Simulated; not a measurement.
# SbP2N8Cs, a composed functional: a self-consistent calculation at fixed positions

Program: an electronic-structure code (development build), plane waves with its own PAW datasets. The cell is disordered. It was generated, and needn't be a real material.

## Input

Lengths are in Å, energies in eV and positions fractional. Keys for the starting density, mixing and convergence are left out.

```yaml
crystal:
  lattice:
    - [5.602578, 0.693161, -0.52276]
    - [-0.257635, 6.301239, -0.224474]
    - [1.266198, -1.07076, 6.005507]
  atoms:
    - { symbol: Sb, position: [0.769252, 0.28807, 0.572707] }
    - { symbol: P, position: [0.470487, 0.129511, 0.951382] }
    - { symbol: P, position: [0.717317, 0.52568, 0.008491] }
    - { symbol: "N", position: [0.526524, 0.373528, 0.273717] }
    - { symbol: "N", position: [0.189799, 0.411715, 0.926293] }
    - { symbol: "N", position: [0.165179, 0.844609, 0.917356] }
    - { symbol: "N", position: [0.840225, 0.599884, 0.373804] }
    - { symbol: "N", position: [0.990844, 0.602516, 0.746078] }
    - { symbol: "N", position: [0.217794, 0.416542, 0.488966] }
    - { symbol: "N", position: [0.420539, 0.571714, 0.755718] }
    - { symbol: "N", position: [0.793736, 0.875284, 0.944594] }
    - { symbol: Cs, position: [0.323155, 0.893546, 0.414174] }
kpoints:
  mp_grid: { grid: [3, 3, 3], shift: [0.5, 0.0, 0.0] }
magnetization:
  spin_polarized: false
scf:
  occupations: { method: fermi_dirac }
  lower_state_search: "off"
hamiltonian:
  pseudopotentials: { kind: paw }
  xc: { exchange: r2scan, correlation: pbe }
basis:
  ecutwfc: 500
```

## Result

- Free energy: -16747.0811 eV per cell, -1395.5901 eV per atom (its zero depends on the PAW datasets)
- Energy extrapolated to zero smearing: -16746.9557 eV per cell
- Valence electrons: 74
- k-points at the start of the run: 14
- Spin: not polarised

Electrons near each atom are the smooth valence density's integral over a sphere (radii in Å: Sb 1.40, P 1.39, N 1.02, Cs 1.40). The spheres may overlap, only waves up to 11 Å⁻¹ are summed, and the values aren't ionic charges.

| Atom | Electrons |
|---|---|
| Sb 1 | 12.70 |
| P 2 | 3.94 |
| P 3 | 3.98 |
| N 4 | 4.35 |
| N 5 | 4.23 |
| N 6 | 4.20 |
| N 7 | 4.25 |
| N 8 | 4.30 |
| N 9 | 4.22 |
| N 10 | 4.27 |
| N 11 | 4.28 |
| Cs 12 | 6.71 |

Long-wave Fourier components of the smooth valence density, as its integral over the cell times exp(-iG·r), in electrons:

| h k l | d, Å | Re | Im |
|---|---|---|---|
| 0 1 0 | 6.128 | -15.4 | -3.90 |
| 0 0 1 | 6.047 | -5.78 | 9.81 |
| 1 0 0 | 5.613 | -1.04 | 4.02 |
| 0 1 -1 | 4.885 | 5.72 | 13.6 |
| 1 1 0 | 4.380 | 5.51 | 2.01 |
| 1 0 1 | 4.365 | -0.68 | 0.70 |
| 1 -1 0 | 3.934 | -9.59 | -8.25 |
| 1 0 -1 | 3.902 | -0.10 | -10.6 |
| 0 1 1 | 3.891 | 5.58 | 6.64 |
| 1 -1 1 | 3.694 | 5.96 | -4.80 |
| 1 1 -1 | 3.676 | -3.57 | 5.04 |
| 1 1 1 | 3.432 | -10.3 | 11.3 |
| 0 2 0 | 3.064 | 0.00 | 11.5 |
| 0 0 2 | 3.024 | 9.30 | 8.61 |

This state isn't known to be the ground state.
